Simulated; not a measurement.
# BaTiO3, a composed functional: a self-consistent calculation at fixed positions

Program: an electronic-structure code (development build), plane waves with its own PAW datasets. The cell matches entry 4124842 of the Crystallography Open Database, at 0.981 times its volume per atom.

## Input

Lengths are in Å, energies in eV and positions fractional. Keys for the starting density, mixing and convergence are left out.

```yaml
crystal:
  lattice:
    - [4.008041, 0.0, 0.0]
    - [0.0, 4.008041, 0.0]
    - [0.0, 0.0, 4.008041]
  atoms:
    - { symbol: Ba, position: [0.0, 0.0, 0.0] }
    - { symbol: Ti, position: [0.5, 0.5, 0.5], spin: 1.0 }
    - { symbol: O, position: [0.0, 0.5, 0.5] }
    - { symbol: O, position: [0.5, 0.0, 0.5] }
    - { symbol: O, position: [0.5, 0.5, 0.0] }
kpoints:
  mp_grid: { grid: [3, 3, 3], shift: [0, 0, 0] }
magnetization:
  spin_polarized: true
scf:
  occupations: { method: fermi_dirac }
hamiltonian:
  pseudopotentials: { kind: paw }
  xc:
    exchange: pbe
    correlation: pbe
    exx: [{ coeff: 0.315, omega: 0.455 }, { coeff: 0.135 }]
basis:
  ecutwfc: 420
```

## Result

The hybrid ran on the mesh above. Its free energy and density were then corrected to a 5×5×5 mesh, by adding the change that a PBE run showed between the two meshes.

- Free energy: -10164.0306 eV per cell, -2032.8061 eV per atom (its zero depends on the PAW datasets)
- Valence electrons: 40
- k-points at the start of the run: 4
- Spin: collinear, with every site's spin moment under 0.01 μB

Electrons near each atom are the smooth valence density's integral over a sphere (radii in Å: Ba 1.40, Ti 1.40, O 0.95). The spheres may overlap, only waves up to 11 Å⁻¹ are summed, and the values aren't ionic charges.

| Atom | Electrons |
|---|---|
| Ba 1 | 7.43 |
| Ti 2 | 11.53 |
| O 3 | 5.75 |
| O 4 | 5.75 |
| O 5 | 5.75 |

Long-wave Fourier components of the smooth valence density, as its integral over the cell times exp(-iG·r), in electrons:

| h k l | d, Å | Re | Im |
|---|---|---|---|
| 0 0 1 | 4.008 | -8.47 | 0.00 |
| 0 1 0 | 4.008 | -8.47 | 0.00 |
| 1 0 0 | 4.008 | -8.47 | 0.00 |
| 0 1 1 | 2.834 | 5.41 | 0.00 |
| 0 1 -1 | 2.834 | 5.41 | 0.00 |
| 1 0 1 | 2.834 | 5.41 | 0.00 |
| 1 0 -1 | 2.834 | 5.41 | 0.00 |
| 1 1 0 | 2.834 | 5.41 | 0.00 |
| 1 -1 0 | 2.834 | 5.41 | 0.00 |
| 1 1 1 | 2.314 | 7.20 | 0.00 |
| 1 1 -1 | 2.314 | 7.20 | 0.00 |
| 1 -1 1 | 2.314 | 7.20 | 0.00 |
| 1 -1 -1 | 2.314 | 7.20 | 0.00 |
| 0 0 2 | 2.004 | 14.8 | 0.00 |

This state isn't known to be the ground state.
